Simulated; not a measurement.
# Fe2CrGa3Ba2H2Si2, a composed functional: a self-consistent calculation at fixed positions

Program: an electronic-structure code (development build), plane waves with its own PAW datasets. The cell is a stack of two films. It was generated, and needn't be a real material.

## Input

Lengths are in Å, energies in eV and positions fractional. Keys for the starting density, mixing and convergence are left out.

```yaml
crystal:
  lattice:
    - [4.256574, 0.003431, 0.103702]
    - [-2.125316, 3.576838, -0.068847]
    - [0.361275, -0.068371, 14.685454]
  atoms:
    - { symbol: Fe, position: [0.251958, 0.190762, 0.179534] }
    - { symbol: Fe, position: [0.56085, 0.840874, 0.074763] }
    - { symbol: Cr, position: [0.931299, 0.498715, 0.148179] }
    - { symbol: Ga, position: [0.259738, 0.20958, 0.034121] }
    - { symbol: Ba, position: [0.906373, 0.684522, 0.336033] }
    - { symbol: Ba, position: [0.835343, 0.643338, 0.705455] }
    - { symbol: H, position: [0.529626, 0.98922, 0.253429] }
    - { symbol: H, position: [0.45455, 0.973865, 0.653846] }
    - { symbol: Si, position: [0.183723, 0.296801, 0.487642] }
    - { symbol: Si, position: [0.165936, 0.255325, 0.871796] }
    - { symbol: Ga, position: [0.513119, 0.972392, 0.532349] }
    - { symbol: Ga, position: [0.517465, 0.990043, 0.920774] }
kpoints:
  mp_grid: { grid: [5, 5, 2], shift: [0.5, 0.0, 0.0] }
magnetization:
  spin_polarized: false
scf:
  occupations: { method: gaussian, width: 0.1823 }
  lower_state_search: "off"
hamiltonian:
  pseudopotentials: { kind: paw }
  xc: { exchange: r2scan, correlation: pbe }
basis:
  ecutwfc: 500
```

## Result

- Free energy: -36956.1865 eV per cell, -3079.6822 eV per atom (its zero depends on the PAW datasets)
- Energy extrapolated to zero smearing: -36956.1369 eV per cell
- Valence electrons: 115
- k-points at the start of the run: 26
- Spin: not polarised

Electrons near each atom are the smooth valence density's integral over a sphere (radii in Å: Fe 1.40, Cr 1.40, Ga 1.40, Ba 1.40, H 0.66, Si 1.40). The spheres may overlap, only waves up to 11 Å⁻¹ are summed, and the values aren't ionic charges.

| Atom | Electrons |
|---|---|
| Fe 1 | 15.94 |
| Fe 2 | 15.80 |
| Cr 3 | 13.38 |
| Ga 4 | 12.65 |
| Ba 5 | 7.49 |
| Ba 6 | 7.38 |
| H 7 | 0.59 |
| H 8 | 0.70 |
| Si 9 | 3.34 |
| Si 10 | 3.36 |
| Ga 11 | 12.16 |
| Ga 12 | 12.28 |

Long-wave Fourier components of the smooth valence density, as its integral over the cell times exp(-iG·r), in electrons:

| h k l | d, Å | Re | Im |
|---|---|---|---|
| 0 0 1 | 14.672 | 30.9 | -23.2 |
| 0 0 2 | 7.336 | 15.5 | -30.1 |
| 0 0 3 | 4.891 | -14.3 | -6.05 |
| 0 0 4 | 3.668 | -6.26 | 1.49 |
| 1 0 0 | 3.659 | -16.7 | -8.41 |
| 1 -1 0 | 3.653 | -6.55 | -2.20 |
| 1 -1 1 | 3.584 | 2.41 | -3.14 |
| 1 0 1 | 3.582 | -15.5 | -19.0 |
| 0 1 0 | 3.578 | 19.5 | -3.94 |
| 1 0 -1 | 3.520 | 2.24 | -0.67 |
| 1 -1 -1 | 3.506 | 10.5 | 14.0 |
| 0 1 -1 | 3.484 | 12.3 | -14.7 |
| 0 1 1 | 3.469 | -2.41 | -2.61 |
| 1 -1 2 | 3.333 | -9.79 | 13.2 |

This state isn't known to be the ground state.
